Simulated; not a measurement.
# Nb2Ag6, RPBE: a self-consistent calculation at fixed positions

Program: an electronic-structure code (development build), plane waves with its own PAW datasets. The cell is a known structure type with other elements put in, at an estimated volume. It was generated, and needn't be a real material.

## Input

Lengths are in Å, energies in eV and positions fractional. Keys for the starting density, mixing and convergence are left out.

```yaml
crystal:
  lattice:
    - [4.08059371, 4.08059371, 0.0]
    - [0.0, 4.08059371, 4.08059371]
    - [4.08059371, 0.0, 4.08059371]
  atoms:
    - { symbol: Nb, position: [0.0, 0.0, 0.0], spin: 1, spin_axis: [-0.67373, 0.06463, -0.73615] }
    - { symbol: Nb, position: [0.5, 0.5, 0.5], spin: 1, spin_axis: [0.08203, 0.95885, -0.2718] }
    - { symbol: Ag, position: [0.0, 0.5, 0.0] }
    - { symbol: Ag, position: [0.5, 0.0, 0.5] }
    - { symbol: Ag, position: [0.0, 0.0, 0.5] }
    - { symbol: Ag, position: [0.5, 0.5, 0.0] }
    - { symbol: Ag, position: [0.0, 0.5, 0.5] }
    - { symbol: Ag, position: [0.5, 0.0, 0.0] }
kpoints:
  mp_grid: { grid: [4, 4, 4], shift: [0.0, 0.0, 0.0] }
magnetization:
  noncollinear: true
  spin_orbit: false
scf:
  occupations: { method: fermi_dirac }
hamiltonian:
  pseudopotentials: { kind: paw }
  xc: rpbe
basis:
  ecutwfc: 420
```

## Result

- Free energy: -54704.9835 eV per cell, -6838.1229 eV per atom (its zero depends on the PAW datasets)
- Energy extrapolated to zero smearing: -54704.8945 eV per cell
- Valence electrons: 140
- k-points at the start of the run: 8
- Spin: spinor wavefunctions
- Total spin moment of the cell: about (-2.1, 3.6, -3.5) μB

Electrons near each atom are the smooth valence density's integral over a sphere (radii in Å: Nb 1.40, Ag 1.40). The spheres may overlap, only waves up to 11 Å⁻¹ are summed, and the values aren't ionic charges. The spin moments are the program's own, under a smooth weight round each atom that overlaps its neighbours', so an atom can show some of a neighbour's spin and they needn't add up to the total.

| Atom | Electrons | Spin moment (x, y, z), μB |
|---|---|---|
| Nb 1 | 11.19 | -0.49, 0.86, -0.84 |
| Nb 2 | 11.19 | -0.50, 0.86, -0.84 |
| Ag 3 | 18.25 | -0.07, 0.12, -0.11 |
| Ag 4 | 18.25 | -0.07, 0.12, -0.11 |
| Ag 5 | 18.25 | -0.07, 0.12, -0.11 |
| Ag 6 | 18.25 | -0.07, 0.12, -0.11 |
| Ag 7 | 18.25 | -0.07, 0.12, -0.11 |
| Ag 8 | 18.25 | -0.07, 0.12, -0.11 |

Long-wave Fourier components of the smooth valence density, as its integral over the cell times exp(-iG·r), in electrons:

| h k l | d, Å | Re | Im |
|---|---|---|---|
| 0 1 1 | 4.081 | -12.4 | 0.00 |
| 1 0 1 | 4.081 | -12.4 | 0.00 |
| 1 1 0 | 4.081 | -12.4 | 0.00 |
| 0 1 -1 | 2.885 | -11.6 | 0.00 |
| 1 0 -1 | 2.885 | -11.6 | 0.00 |
| 1 1 2 | 2.885 | -11.6 | 0.00 |
| 1 2 1 | 2.885 | -11.6 | 0.00 |
| 1 -1 0 | 2.885 | -11.6 | 0.00 |
| 2 1 1 | 2.885 | -11.6 | 0.00 |
| 0 0 2 | 2.356 | 70.7 | 0.00 |
| 0 2 0 | 2.356 | 70.7 | 0.00 |
| 2 0 0 | 2.356 | 70.7 | 0.00 |
| 2 2 2 | 2.356 | 70.7 | 0.00 |
| 0 2 2 | 2.040 | 59.2 | 0.00 |

This state isn't known to be the ground state.
